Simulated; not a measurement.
# RuCl2, r2SCAN: a self-consistent calculation at fixed positions

Program: an electronic-structure code (development build), plane waves with its own PAW datasets. The cell is a known structure type with other elements put in, at an estimated volume. It was generated, and needn't be a real material.

## Input

Lengths are in Å, energies in eV and positions fractional. Keys for the starting density, mixing and convergence are left out.

```yaml
crystal:
  lattice:
    - [1.79848919, 3.11507006, 0.0]
    - [-1.79848919, 3.11507006, 0.0]
    - [-1.79848919, 1.03835302, 5.89685102]
  atoms:
    - { symbol: Ru, position: [0.0, 0.0, 0.0] }
    - { symbol: Cl, position: [0.25, 0.5, 0.75] }
    - { symbol: Cl, position: [0.75, 0.5, 0.25] }
kpoints:
  mp_grid: { grid: [6, 6, 3], shift: [0.0, 0.5, 0.5] }
magnetization:
  spin_polarized: false
scf:
  occupations: { method: fermi_dirac, width: 0.0146 }
  lower_state_search: "off"
hamiltonian:
  pseudopotentials: { kind: paw }
  xc: r2scan
basis:
  ecutwfc: 500
```

## Result

- Free energy: -8058.9683 eV per cell, -2686.3228 eV per atom (its zero depends on the PAW datasets)
- Energy extrapolated to zero smearing: -8058.9683 eV per cell
- Valence electrons: 30
- k-points at the start of the run: 33
- Spin: not polarised

Electrons near each atom are the smooth valence density's integral over a sphere (radii in Å: Ru 1.40, Cl 1.28). The spheres may overlap, only waves up to 11 Å⁻¹ are summed, and the values aren't ionic charges.

| Atom | Electrons |
|---|---|
| Ru 1 | 14.79 |
| Cl 2 | 6.20 |
| Cl 3 | 6.20 |

Long-wave Fourier components of the smooth valence density, as its integral over the cell times exp(-iG·r), in electrons:

| h k l | d, Å | Re | Im |
|---|---|---|---|
| 0 0 1 | 5.897 | 13.8 | 0.00 |
| 0 1 1 | 3.068 | 9.80 | 0.00 |
| 1 1 0 | 3.068 | 9.80 | 0.00 |
| 1 0 0 | 3.068 | 9.80 | 0.00 |
| 0 0 2 | 2.948 | 2.80 | 0.00 |
| 0 1 0 | 2.938 | 2.74 | 0.00 |
| 1 0 -1 | 2.938 | 2.74 | 0.00 |
| 1 1 1 | 2.938 | 2.74 | 0.00 |
| 1 1 -1 | 2.547 | 13.3 | 0.00 |
| 0 1 2 | 2.547 | 13.3 | 0.00 |
| 1 0 1 | 2.547 | 13.3 | 0.00 |
| 0 1 -1 | 2.338 | 7.33 | 0.00 |
| 1 0 -2 | 2.338 | 7.33 | 0.00 |
| 1 1 2 | 2.338 | 7.33 | 0.00 |

This state isn't known to be the ground state.
